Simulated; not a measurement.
# Ge2FZn2, r2SCAN: a self-consistent calculation at fixed positions

Program: an electronic-structure code (development build), plane waves with its own PAW datasets. The cell is a known structure type with other elements put in, at an estimated volume. It was generated, and needn't be a real material.

## Input

Lengths are in Å, energies in eV and positions fractional. Keys for the starting density, mixing and convergence are left out.

```yaml
crystal:
  lattice:
    - [0.0, 3.914408, 0.0]
    - [3.914408, 0.0, 0.0]
    - [1.957204, 1.957204, -5.044101]
  atoms:
    - { symbol: Ge, position: [0.386, 0.386, 0.228] }
    - { symbol: Ge, position: [0.614, 0.614, 0.772] }
    - { symbol: F, position: [0.0, 0.0, 0.0] }
    - { symbol: Zn, position: [0.75, 0.25, 0.5] }
    - { symbol: Zn, position: [0.25, 0.75, 0.5] }
kpoints:
  mp_grid: { grid: [5, 5, 4], shift: [0.5, 0.5, 0.5] }
magnetization:
  spin_polarized: false
scf:
  occupations: { method: fermi_dirac }
  lower_state_search: "off"
hamiltonian:
  pseudopotentials: { kind: paw }
  xc: r2scan
basis:
  ecutwfc: 500
```

## Result

- Free energy: -16064.2206 eV per cell, -3212.8441 eV per atom (its zero depends on the PAW datasets)
- Energy extrapolated to zero smearing: -16064.1774 eV per cell
- Valence electrons: 59
- k-points at the start of the run: 30
- Spin: not polarised

Electrons near each atom are the smooth valence density's integral over a sphere (radii in Å: Ge 1.40, F 0.96, Zn 1.40). The spheres may overlap, only waves up to 11 Å⁻¹ are summed, and the values aren't ionic charges.

| Atom | Electrons |
|---|---|
| Ge 1 | 13.14 |
| Ge 2 | 13.14 |
| F 3 | 6.63 |
| Zn 4 | 11.59 |
| Zn 5 | 11.59 |

Long-wave Fourier components of the smooth valence density, as its integral over the cell times exp(-iG·r), in electrons:

| h k l | d, Å | Re | Im |
|---|---|---|---|
| 0 0 1 | 5.044 | -10.9 | 0.00 |
| 0 1 0 | 3.649 | -10.0 | 0.00 |
| 0 1 1 | 3.649 | -10.0 | 0.00 |
| 1 0 0 | 3.649 | -10.0 | 0.00 |
| 1 0 1 | 3.649 | -10.0 | 0.00 |
| 1 1 1 | 2.768 | 7.71 | 0.00 |
| 1 -1 0 | 2.768 | 7.70 | 0.00 |
| 0 1 2 | 2.551 | 14.6 | 0.00 |
| 0 1 -1 | 2.551 | 14.6 | 0.00 |
| 1 0 2 | 2.551 | 14.6 | 0.00 |
| 1 0 -1 | 2.551 | 14.6 | 0.00 |
| 0 0 2 | 2.522 | 3.57 | 0.00 |
| 1 1 0 | 2.427 | 21.9 | 0.00 |
| 1 1 2 | 2.427 | 21.9 | 0.00 |

This state isn't known to be the ground state.
